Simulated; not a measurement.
# Pd2O2, r2SCAN: a self-consistent calculation at fixed positions

Program: an electronic-structure code (development build), plane waves with its own PAW datasets. The cell is disordered. It was generated, and needn't be a real material.

## Input

Lengths are in Å, energies in eV and positions fractional. Keys for the starting density, mixing and convergence are left out.

```yaml
crystal:
  lattice:
    - [4.62621, 0.49636, 0.41161]
    - [-0.932436, 5.443177, 0.262643]
    - [-0.23946, -0.34871, 4.145203]
  atoms:
    - { symbol: Pd, position: [0.243258, 0.4748, 0.895652] }
    - { symbol: Pd, position: [0.709372, 0.020575, 0.058495] }
    - { symbol: O, position: [0.76185, 0.651386, 0.544565] }
    - { symbol: O, position: [0.199052, 0.877811, 0.447571] }
kpoints:
  mp_grid: { grid: [4, 3, 4], shift: [0.5, 0.0, 0.5] }
magnetization:
  spin_polarized: false
scf:
  occupations: { method: fermi_dirac }
  lower_state_search: "off"
hamiltonian:
  pseudopotentials: { kind: paw }
  xc: r2scan
basis:
  ecutwfc: 500
```

## Result

- Free energy: -15093.9172 eV per cell, -3773.4793 eV per atom (its zero depends on the PAW datasets)
- Energy extrapolated to zero smearing: -15093.7172 eV per cell
- Valence electrons: 48
- k-points at the start of the run: 24
- Spin: not polarised

Electrons near each atom are the smooth valence density's integral over a sphere (radii in Å: Pd 1.40, O 0.95). The spheres may overlap, only waves up to 11 Å⁻¹ are summed, and the values aren't ionic charges.

| Atom | Electrons |
|---|---|
| Pd 1 | 16.64 |
| Pd 2 | 16.63 |
| O 3 | 5.17 |
| O 4 | 5.17 |

Long-wave Fourier components of the smooth valence density, as the integral over the cell of the density times exp(-iG·r), in electrons:

| h k l | d, Å | Re | Im |
|---|---|---|---|
| 0 1 0 | 5.518 | 0.83 | 3.97 |
| 1 0 0 | 4.662 | -1.01 | -0.22 |
| 0 0 1 | 4.165 | 14.5 | 3.29 |
| 1 -1 0 | 3.667 | -1.78 | 17.8 |
| 1 1 0 | 3.464 | -4.01 | 20.5 |
| 0 1 -1 | 3.363 | 0.58 | 4.08 |
| 0 1 1 | 3.286 | 1.84 | -23.3 |
| 1 0 1 | 3.138 | 4.83 | 2.10 |
| 1 0 -1 | 3.075 | -12.8 | 0.03 |
| 1 -1 1 | 2.797 | -7.67 | 27.9 |
| 0 2 0 | 2.759 | 19.7 | 0.82 |
| 1 -1 -1 | 2.709 | -0.70 | 19.9 |
| 1 1 -1 | 2.663 | -0.40 | 24.6 |
| 1 1 1 | 2.663 | -5.54 | 18.8 |

This state isn't known to be the ground state.
